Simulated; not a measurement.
# DyBr, PBE: a self-consistent calculation at fixed positions

Program: an electronic-structure code (development build), plane waves with its own PAW datasets. The cell is a known structure type with other elements put in, at an estimated volume. It was generated, and needn't be a real material.

## Input

Lengths are in Å, energies in eV and positions fractional. Keys for the starting density, mixing and convergence are left out.

```yaml
crystal:
  lattice:
    - [0.0, 3.011337, 3.011337]
    - [3.011337, 0.0, 3.011337]
    - [3.011337, 3.011337, 0.0]
  atoms:
    - { symbol: Dy, position: [0.0, 0.0, 0.0] }
    - { symbol: Br, position: [0.5, 0.5, 0.5] }
kpoints:
  mp_grid: { grid: [5, 5, 5], shift: [0.0, 0.0, 0.0] }
magnetization:
  spin_polarized: false
scf:
  occupations: { method: fermi_dirac, width: 0.0538 }
  lower_state_search: "off"
hamiltonian:
  pseudopotentials: { kind: paw }
  xc: pbe
basis:
  ecutwfc: 420
```

## Result

- Free energy: -13387.2663 eV per cell, -6693.6332 eV per atom (its zero depends on the PAW datasets)
- Energy extrapolated to zero smearing: -13387.0976 eV per cell
- Valence electrons: 27
- k-points at the start of the run: 10
- Spin: not polarised

Electrons near each atom are the smooth valence density's integral over a sphere (radii in Å: Dy 1.40, Br 1.40). The spheres may overlap, only waves up to 11 Å⁻¹ are summed, and the values aren't ionic charges.

| Atom | Electrons |
|---|---|
| Dy 1 | 17.96 |
| Br 2 | 6.17 |

Long-wave Fourier components of the smooth valence density, as its integral over the cell times exp(-iG·r), in electrons:

| h k l | d, Å | Re | Im |
|---|---|---|---|
| 0 0 1 | 3.477 | 10.4 | 0.00 |
| 0 1 0 | 3.477 | 10.4 | 0.00 |
| 1 0 0 | 3.477 | 10.4 | 0.00 |
| 1 1 1 | 3.477 | 10.4 | 0.00 |
| 0 1 1 | 3.011 | 15.6 | 0.00 |
| 1 0 1 | 3.011 | 15.6 | 0.00 |
| 1 1 0 | 3.011 | 15.6 | 0.00 |
| 1 2 1 | 2.129 | 10.5 | 0.00 |
| 2 1 1 | 2.129 | 10.5 | 0.00 |
| 0 1 -1 | 2.129 | 10.5 | 0.00 |
| 1 0 -1 | 2.129 | 10.5 | 0.00 |
| 1 1 2 | 2.129 | 10.5 | 0.00 |
| 1 -1 0 | 2.129 | 10.5 | 0.00 |
| 1 1 -1 | 1.816 | 7.36 | 0.00 |

This state isn't known to be the ground state.
